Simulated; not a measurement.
# PbPd2Y, a composed functional: a self-consistent calculation at fixed positions

Program: an electronic-structure code (development build), plane waves with its own PAW datasets. The cell is strained, with displaced atoms. It was generated, and needn't be a real material.

## Input

Lengths are in Å, energies in eV and positions fractional. Keys for the starting density, mixing and convergence are left out.

```yaml
crystal:
  lattice:
    - [-0.01881, 3.289965, 3.350977]
    - [3.393376, -0.01824, 3.350407]
    - [3.404665, 3.300684, -0.029529]
  atoms:
    - { symbol: Pb, position: [0.992637, 0.980645, 0.023642] }
    - { symbol: Pd, position: [0.262948, 0.227615, 0.214754], spin: 1.0 }
    - { symbol: Pd, position: [0.74055, 0.720881, 0.786567], spin: 1.0 }
    - { symbol: "Y", position: [0.506077, 0.49386, 0.478855] }
kpoints:
  mp_grid: { grid: [3, 3, 3], shift: [0, 0, 0] }
magnetization:
  spin_polarized: true
scf:
  occupations: { method: fermi_dirac, width: 0.016 }
hamiltonian:
  pseudopotentials: { kind: paw }
  xc:
    exchange: pbe
    correlation: pbe
    exx: { coeff: 0.139, omega: 0.203 }
basis:
  ecutwfc: 420
```

## Result

The hybrid ran on the mesh above. Its free energy and density were then corrected to a 5×5×5 mesh, by adding the change that a PBE run showed between the two meshes.

- Free energy: -29709.7567 eV per cell, -7427.4392 eV per atom (its zero depends on the PAW datasets)
- Valence electrons: 61
- k-points at the start of the run: 14
- Spin: collinear, with every site's spin moment under 0.01 μB

Electrons near each atom are the smooth valence density's integral over a sphere (radii in Å: Pb 1.40, Pd 1.40, Y 1.40). The spheres may overlap, only waves up to 11 Å⁻¹ are summed, and the values aren't ionic charges.

| Atom | Electrons |
|---|---|
| Pb 1 | 12.22 |
| Pd 2 | 17.42 |
| Pd 3 | 17.41 |
| Y 4 | 8.98 |

Long-wave Fourier components of the smooth valence density, as the integral over the cell of the density times exp(-iG·r), in electrons:

| h k l | d, Å | Re | Im |
|---|---|---|---|
| 0 0 1 | 3.898 | 8.83 | -2.32 |
| 0 1 0 | 3.881 | 2.00 | 0.80 |
| 1 0 0 | 3.881 | 0.69 | 0.71 |
| 1 1 1 | 3.853 | -0.96 | -1.25 |
| 0 1 1 | 3.408 | -10.4 | -3.15 |
| 1 1 0 | 3.365 | -10.9 | -2.42 |
| 1 0 1 | 3.304 | -10.9 | 0.09 |
| 1 0 -1 | 2.405 | 27.5 | 0.32 |
| 1 2 1 | 2.384 | 27.1 | 7.11 |
| 1 -1 0 | 2.375 | 27.7 | -3.92 |
| 1 1 2 | 2.370 | 26.4 | 2.75 |
| 0 1 -1 | 2.368 | 26.9 | 4.12 |
| 2 1 1 | 2.348 | 27.4 | 3.20 |
| 0 1 2 | 2.052 | -4.79 | -2.64 |

This state isn't known to be the ground state.
